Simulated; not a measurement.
# I2Ba2H2, a composed functional: a self-consistent calculation at fixed positions

Program: an electronic-structure code (development build), plane waves with its own PAW datasets. The cell is strained, with displaced atoms. It was generated, and needn't be a real material.

## Input

Lengths are in Å, energies in eV and positions fractional. Keys for the starting density, mixing and convergence are left out.

```yaml
crystal:
  lattice:
    - [4.782369, -0.038935, -0.012435]
    - [-0.038935, 4.815162, -0.006925]
    - [-0.020441, -0.011384, 7.80642]
  atoms:
    - { symbol: I, position: [0.200676, 0.236233, 0.661915] }
    - { symbol: I, position: [0.713472, 0.797607, 0.342136] }
    - { symbol: Ba, position: [0.22247, 0.281784, 0.194453] }
    - { symbol: Ba, position: [0.679264, 0.760811, 0.82817] }
    - { symbol: H, position: [0.789588, 0.286636, 0.949621] }
    - { symbol: H, position: [0.213713, 0.725382, 0.970007] }
kpoints:
  mp_grid: { grid: [4, 4, 3], shift: [0.0, 0.0, 0.0] }
magnetization:
  spin_polarized: false
scf:
  occupations: { method: gaussian, width: 0.039 }
  lower_state_search: "off"
hamiltonian:
  pseudopotentials: { kind: paw }
  xc: { exchange: r2scan, correlation: pbe }
basis:
  ecutwfc: 500
```

## Result

- Free energy: -27023.4852 eV per cell, -4503.9142 eV per atom (its zero depends on the PAW datasets)
- Energy extrapolated to zero smearing: -27023.4852 eV per cell
- Valence electrons: 56
- k-points at the start of the run: 26
- Spin: not polarised

Electrons near each atom are the smooth valence density's integral over a sphere (radii in Å: I 1.40, Ba 1.40, H 0.66). The spheres may overlap, only waves up to 11 Å⁻¹ are summed, and the values aren't ionic charges.

| Atom | Electrons |
|---|---|
| I 1 | 15.16 |
| I 2 | 15.16 |
| Ba 3 | 7.30 |
| Ba 4 | 7.34 |
| H 5 | 0.63 |
| H 6 | 0.64 |

Long-wave Fourier components of the smooth valence density, as its integral over the cell times exp(-iG·r), in electrons:

| h k l | d, Å | Re | Im |
|---|---|---|---|
| 0 0 1 | 7.806 | -8.07 | 0.35 |
| 0 1 0 | 4.815 | 4.02 | -0.43 |
| 1 0 0 | 4.782 | -0.04 | -0.22 |
| 0 1 -1 | 4.103 | -14.7 | 1.81 |
| 0 1 1 | 4.093 | 8.29 | -0.16 |
| 1 0 -1 | 4.087 | -12.1 | -2.86 |
| 1 0 1 | 4.068 | 10.6 | 3.03 |
| 0 0 2 | 3.903 | -15.3 | 2.12 |
| 1 -1 0 | 3.421 | 26.4 | 11.7 |
| 1 1 0 | 3.366 | -27.6 | -4.98 |
| 1 -1 -1 | 3.135 | -11.5 | -3.16 |
| 1 -1 1 | 3.131 | -7.23 | -2.53 |
| 1 1 -1 | 3.097 | 4.14 | -0.25 |
| 1 1 1 | 3.084 | 14.7 | 2.38 |

This state isn't known to be the ground state.
